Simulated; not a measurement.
# ZnFeSb, a composed functional: a self-consistent calculation at fixed positions

Program: an electronic-structure code (development build), plane waves with its own PAW datasets. The cell is strained, with displaced atoms. It was generated, and needn't be a real material.

## Input

Lengths are in Å, energies in eV and positions fractional. Keys for the starting density, mixing and convergence are left out.

```yaml
crystal:
  lattice:
    - [-0.024548, 2.767069, 2.748202]
    - [2.767719, 0.000917, 2.722736]
    - [2.762584, 2.736469, 0.006052]
  atoms:
    - { symbol: Zn, position: [0.745673, 0.715378, 0.785396] }
    - { symbol: Fe, position: [0.23789, 0.25255, 0.244241] }
    - { symbol: Sb, position: [0.01677, 0.989895, 0.969247] }
kpoints:
  mp_grid: { grid: [6, 6, 6], shift: [0.0, 0.0, 0.0] }
magnetization:
  spin_polarized: false
scf:
  occupations: { method: fermi_dirac }
  lower_state_search: "off"
hamiltonian:
  pseudopotentials: { kind: paw }
  xc: { exchange: { rpw86: 0.76, rpbe: 0.24 }, correlation: pbesol }
basis:
  ecutwfc: 420
```

## Result

- Free energy: -14383.8810 eV per cell, -4794.6270 eV per atom (its zero depends on the PAW datasets)
- Energy extrapolated to zero smearing: -14383.8483 eV per cell
- Valence electrons: 43
- k-points at the start of the run: 112
- Spin: not polarised

Electrons near each atom are the smooth valence density's integral over a sphere (radii in Å: Zn 1.40, Fe 1.40, Sb 1.40). The spheres may overlap, only waves up to 11 Å⁻¹ are summed, and the values aren't ionic charges.

| Atom | Electrons |
|---|---|
| Zn 1 | 12.15 |
| Fe 2 | 16.44 |
| Sb 3 | 14.05 |

Long-wave Fourier components of the smooth valence density, as its integral over the cell times exp(-iG·r), in electrons:

| h k l | d, Å | Re | Im |
|---|---|---|---|
| 1 0 0 | 3.211 | 10.0 | -4.23 |
| 1 1 1 | 3.173 | 8.25 | 4.61 |
| 0 1 0 | 3.171 | 7.20 | -2.87 |
| 0 0 1 | 3.163 | 11.5 | -1.67 |
| 0 1 1 | 2.777 | -11.0 | 1.96 |
| 1 0 1 | 2.751 | -10.5 | 1.06 |
| 1 1 0 | 2.732 | -10.4 | -2.95 |
| 1 -1 0 | 1.965 | 20.0 | -1.38 |
| 1 0 -1 | 1.954 | 19.7 | 0.20 |
| 2 1 1 | 1.950 | 20.0 | 1.98 |
| 1 1 2 | 1.944 | 19.5 | 1.75 |
| 1 2 1 | 1.941 | 19.7 | 3.32 |
| 0 1 -1 | 1.928 | 19.2 | 1.47 |
| 1 -1 -1 | 1.681 | 4.06 | -0.11 |

This state isn't known to be the ground state.
